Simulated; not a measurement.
# Y4Sb3Tl, PBE: a self-consistent calculation at fixed positions

Program: an electronic-structure code (development build), plane waves with its own PAW datasets. The cell is a crystal's, with a point defect. It was generated, and needn't be a real material.

## Input

Lengths are in Å, energies in eV and positions fractional. Keys for the starting density, mixing and convergence are left out.

```yaml
crystal:
  lattice:
    - [-3.11207, 6.21849, 3.122915]
    - [3.101896, -3.110218, 6.237602]
    - [3.113177, 3.112138, -0.00468]
  atoms:
    - { symbol: "Y", position: [0.271651, 0.383463, 0.922573] }
    - { symbol: "Y", position: [0.225044, 0.867777, 0.381271] }
    - { symbol: "Y", position: [0.749624, 0.124732, 0.596375] }
    - { symbol: "Y", position: [0.764118, 0.625717, 0.122554] }
    - { symbol: Sb, position: [0.020762, 0.961606, 0.95903] }
    - { symbol: Tl, position: [0.990916, 0.496371, 0.498317] }
    - { symbol: Sb, position: [0.489723, 0.759227, 0.735277] }
    - { symbol: Sb, position: [0.513817, 0.243131, 0.221222] }
kpoints:
  mp_grid: { grid: [3, 3, 4], shift: [0.0, 0.0, 0.0] }
magnetization:
  spin_polarized: false
scf:
  occupations: { method: fermi_dirac }
  lower_state_search: "off"
hamiltonian:
  pseudopotentials: { kind: paw }
  xc: pbe
basis:
  ecutwfc: 420
```

## Result

- Free energy: -46298.3324 eV per cell, -5787.2915 eV per atom (its zero depends on the PAW datasets)
- Energy extrapolated to zero smearing: -46298.2426 eV per cell
- Valence electrons: 102
- k-points at the start of the run: 19
- Spin: not polarised

Electrons near each atom are the smooth valence density's integral over a sphere (radii in Å: Y 1.40, Sb 1.40, Tl 1.40). The spheres may overlap, only waves up to 11 Å⁻¹ are summed, and the values aren't ionic charges.

| Atom | Electrons |
|---|---|
| Y 1 | 8.79 |
| Y 2 | 8.93 |
| Y 3 | 8.80 |
| Y 4 | 8.84 |
| Sb 5 | 13.35 |
| Tl 6 | 11.49 |
| Sb 7 | 13.24 |
| Sb 8 | 13.30 |

Long-wave Fourier components of the smooth valence density, as its integral over the cell times exp(-iG·r), in electrons:

| h k l | d, Å | Re | Im |
|---|---|---|---|
| 0 1 0 | 7.518 | 2.38 | 3.73 |
| 1 0 0 | 7.194 | -1.06 | -0.64 |
| 1 -1 0 | 5.706 | -1.43 | -6.69 |
| 1 1 0 | 4.805 | 4.22 | 3.23 |
| 0 0 1 | 4.211 | 2.94 | 0.45 |
| 1 0 1 | 4.208 | 0.83 | -2.59 |
| 0 2 0 | 3.759 | -3.07 | 5.58 |
| 1 -1 1 | 3.755 | 0.86 | -3.97 |
| 0 1 1 | 3.752 | -6.53 | 2.91 |
| 0 1 -1 | 3.601 | 14.0 | -3.85 |
| 2 0 0 | 3.597 | 13.9 | -1.35 |
| 1 1 1 | 3.594 | 14.0 | 8.15 |
| 1 -2 0 | 3.592 | 11.7 | -5.50 |
| 2 -1 0 | 3.484 | 3.48 | -8.58 |

This state isn't known to be the ground state.
